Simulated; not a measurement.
# O15Nd5Cr5, a composed functional: a self-consistent calculation at fixed positions

Program: an electronic-structure code (development build), plane waves with its own PAW datasets. The cell is a slab in vacuum. It was generated, and needn't be a real material.

## Input

Lengths are in Å, energies in eV and positions fractional. Keys for the starting density, mixing and convergence are left out.

```yaml
crystal:
  lattice:
    - [4.00329, 0.0, 0.0]
    - [0.050906, -4.046934, 0.0]
    - [0.0, 0.0, 31.690653]
  atoms:
    - { symbol: O, position: [0.495505, 0.500487, 0.03217] }
    - { symbol: O, position: [0.50416, 0.543417, 0.159127] }
    - { symbol: O, position: [0.511853, 0.565734, 0.283679] }
    - { symbol: O, position: [0.513602, 0.609582, 0.409453] }
    - { symbol: O, position: [0.52062, 0.632811, 0.533508] }
    - { symbol: O, position: [0.503968, 0.033084, 0.093819] }
    - { symbol: O, position: [0.491678, 0.052628, 0.21985] }
    - { symbol: O, position: [0.513149, 0.089408, 0.345388] }
    - { symbol: O, position: [0.509556, 0.120033, 0.471067] }
    - { symbol: O, position: [0.505027, 0.158315, 0.594778] }
    - { symbol: O, position: [0.009079, 0.521615, 0.095283] }
    - { symbol: O, position: [0.998425, 0.559873, 0.220642] }
    - { symbol: O, position: [0.998697, 0.583118, 0.345845] }
    - { symbol: O, position: [0.017411, 0.617992, 0.471761] }
    - { symbol: O, position: [0.000949, 0.655682, 0.598717] }
    - { symbol: Nd, position: [0.998319, 0.997619, 0.031962] }
    - { symbol: Nd, position: [0.994748, 0.026173, 0.157906] }
    - { symbol: Nd, position: [0.99989, 0.073225, 0.284199] }
    - { symbol: Nd, position: [0.015525, 0.102988, 0.4084] }
    - { symbol: Nd, position: [0.009241, 0.138046, 0.535362] }
    - { symbol: Cr, position: [0.496127, 0.520272, 0.093022] }
    - { symbol: Cr, position: [0.503984, 0.554062, 0.221029] }
    - { symbol: Cr, position: [0.506741, 0.600366, 0.344079] }
    - { symbol: Cr, position: [0.502155, 0.617274, 0.470021] }
    - { symbol: Cr, position: [0.514483, 0.646027, 0.596983] }
kpoints:
  mp_grid: { grid: [5, 5, 1], shift: [0.0, 0.5, 0.0] }
magnetization:
  spin_polarized: false
scf:
  occupations: { method: cold, width: 0.0617 }
  lower_state_search: "off"
hamiltonian:
  pseudopotentials: { kind: paw }
  xc:
    exchange: { pbe: { weight: 1.0, kappa: 1.082, mu: 0.1941 } }
    correlation: lyp
basis:
  ecutwfc: 420
```

## Result

- Free energy: -61879.0249 eV per cell, -2475.1610 eV per atom (its zero depends on the PAW datasets)
- Energy extrapolated to zero smearing: -61879.0104 eV per cell
- Valence electrons: 230
- k-points at the start of the run: 13
- Spin: not polarised

Electrons near each atom are the smooth valence density's integral over a sphere (radii in Å: O 0.95, Nd 1.40, Cr 1.40). The spheres may overlap, only waves up to 11 Å⁻¹ are summed, and the values aren't ionic charges.

| Atom | Electrons |
|---|---|
| O 1 | 5.58 |
| O 2 | 5.64 |
| O 3 | 5.68 |
| O 4 | 5.66 |
| O 5 | 5.63 |
| O 6 | 5.64 |
| O 7 | 5.64 |
| O 8 | 5.65 |
| O 9 | 5.64 |
| O 10 | 5.58 |
| O 11 | 5.65 |
| O 12 | 5.65 |
| O 13 | 5.66 |
| O 14 | 5.65 |
| O 15 | 5.57 |
| Nd 16 | 11.39 |
| Nd 17 | 11.34 |
| Nd 18 | 11.36 |
| Nd 19 | 11.34 |
| Nd 20 | 11.32 |
| Cr 21 | 13.98 |
| Cr 22 | 14.00 |
| Cr 23 | 14.01 |
| Cr 24 | 14.04 |
| Cr 25 | 13.60 |

Long-wave Fourier components of the smooth valence density, as the integral over the cell of the density times exp(-iG·r), in electrons:

| h k l | d, Å | Re | Im |
|---|---|---|---|
| 0 0 1 | 31.691 | -45.0 | -97.7 |
| 0 0 2 | 15.845 | 27.1 | -31.8 |
| 0 0 3 | 10.564 | -12.6 | -3.31 |
| 0 0 4 | 7.923 | -5.72 | -30.8 |
| 0 0 5 | 6.338 | 8.13 | -8.00 |
| 0 0 6 | 5.282 | -15.2 | -4.60 |
| 0 0 7 | 4.527 | -11.2 | -24.9 |
| 0 1 0 | 4.047 | -29.0 | 20.2 |
| 0 1 1 | 4.014 | 11.3 | 2.14 |
| 0 1 -1 | 4.014 | 3.77 | -24.0 |
| 1 0 0 | 4.003 | -36.2 | 2.06 |
| 1 0 1 | 3.971 | 12.9 | 12.0 |
| 1 0 -1 | 3.971 | 12.1 | -14.8 |
| 0 0 8 | 3.961 | 0.43 | 36.1 |

This state isn't known to be the ground state. Spin polarisation was switched off, and a magnetic state may lie much lower.
